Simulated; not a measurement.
# PdCl3Sr, PBE with spin-orbit coupling: a self-consistent calculation at fixed positions

Program: an electronic-structure code (development build), plane waves with its own PAW datasets. The cell is a known structure type with other elements put in, at an estimated volume. It was generated, and needn't be a real material.

## Input

Lengths are in Å, energies in eV and positions fractional. Keys for the starting density, mixing and convergence are left out.

```yaml
crystal:
  lattice:
    - [5.03849485, 0.0, 0.0]
    - [0.0, 5.03849485, 0.0]
    - [0.0, 0.0, 5.03849485]
  atoms:
    - { symbol: Pd, position: [0.0, 0.0, 0.0], spin: 1, spin_axis: [-0.47199, 0.67435, 0.56788] }
    - { symbol: Cl, position: [0.0, 0.5, 0.5] }
    - { symbol: Cl, position: [0.5, 0.0, 0.5] }
    - { symbol: Cl, position: [0.5, 0.5, 0.0] }
    - { symbol: Sr, position: [0.5, 0.5, 0.5] }
kpoints:
  mp_grid: { grid: [4, 4, 4], shift: [0.0, 0.0, 0.0] }
magnetization:
  noncollinear: true
  spin_orbit: true
scf:
  occupations: { method: gaussian, width: 0.0992 }
hamiltonian:
  pseudopotentials: { kind: paw_fr }
  xc: pbe
basis:
  ecutwfc: 420
```

## Result

- Free energy: -13761.2506 eV per cell, -2752.2501 eV per atom (its zero depends on the PAW datasets)
- Energy extrapolated to zero smearing: -13761.2298 eV per cell
- Valence electrons: 49
- k-points at the start of the run: 36
- Spin: spinor wavefunctions
- Total spin moment of the cell: about (-0.5, 0.4, 0.5) μB

Electrons near each atom are the smooth valence density's integral over a sphere (radii in Å: Pd 1.40, Cl 1.28, Sr 1.40). The spheres may overlap, only waves up to 11 Å⁻¹ are summed, and the values aren't ionic charges. The spin moments are the program's own, under a smooth weight round each atom that overlaps its neighbours', so an atom can show some of a neighbour's spin and they needn't add up to the total.

| Atom | Electrons | Spin moment (x, y, z), μB |
|---|---|---|
| Pd 1 | 16.60 | -0.32, 0.32, 0.32 |
| Cl 2 | 6.32 | -0.02, 0.01, 0.01 |
| Cl 3 | 6.32 | -0.01, 0.02, 0.01 |
| Cl 4 | 6.32 | -0.01, 0.01, 0.02 |
| Sr 5 | 8.51 | 0.00, 0.00, 0.00 |

Long-wave Fourier components of the smooth valence density, as its integral over the cell times exp(-iG·r), in electrons:

| h k l | d, Å | Re | Im |
|---|---|---|---|
| 0 0 1 | 5.038 | 2.24 | 0.00 |
| 0 1 0 | 5.038 | 2.24 | 0.00 |
| 1 0 0 | 5.038 | 2.24 | 0.00 |
| 0 1 1 | 3.563 | 14.3 | 0.00 |
| 0 1 -1 | 3.563 | 14.2 | 0.00 |
| 1 0 1 | 3.563 | 14.2 | 0.00 |
| 1 0 -1 | 3.563 | 14.3 | 0.00 |
| 1 1 0 | 3.563 | 14.2 | 0.00 |
| 1 -1 0 | 3.563 | 14.3 | 0.00 |
| 1 1 1 | 2.909 | 17.0 | 0.00 |
| 1 1 -1 | 2.909 | 17.0 | 0.00 |
| 1 -1 1 | 2.909 | 17.0 | 0.00 |
| 1 -1 -1 | 2.909 | 17.0 | 0.00 |
| 0 0 2 | 2.519 | 21.7 | 0.00 |

This state isn't known to be the ground state.
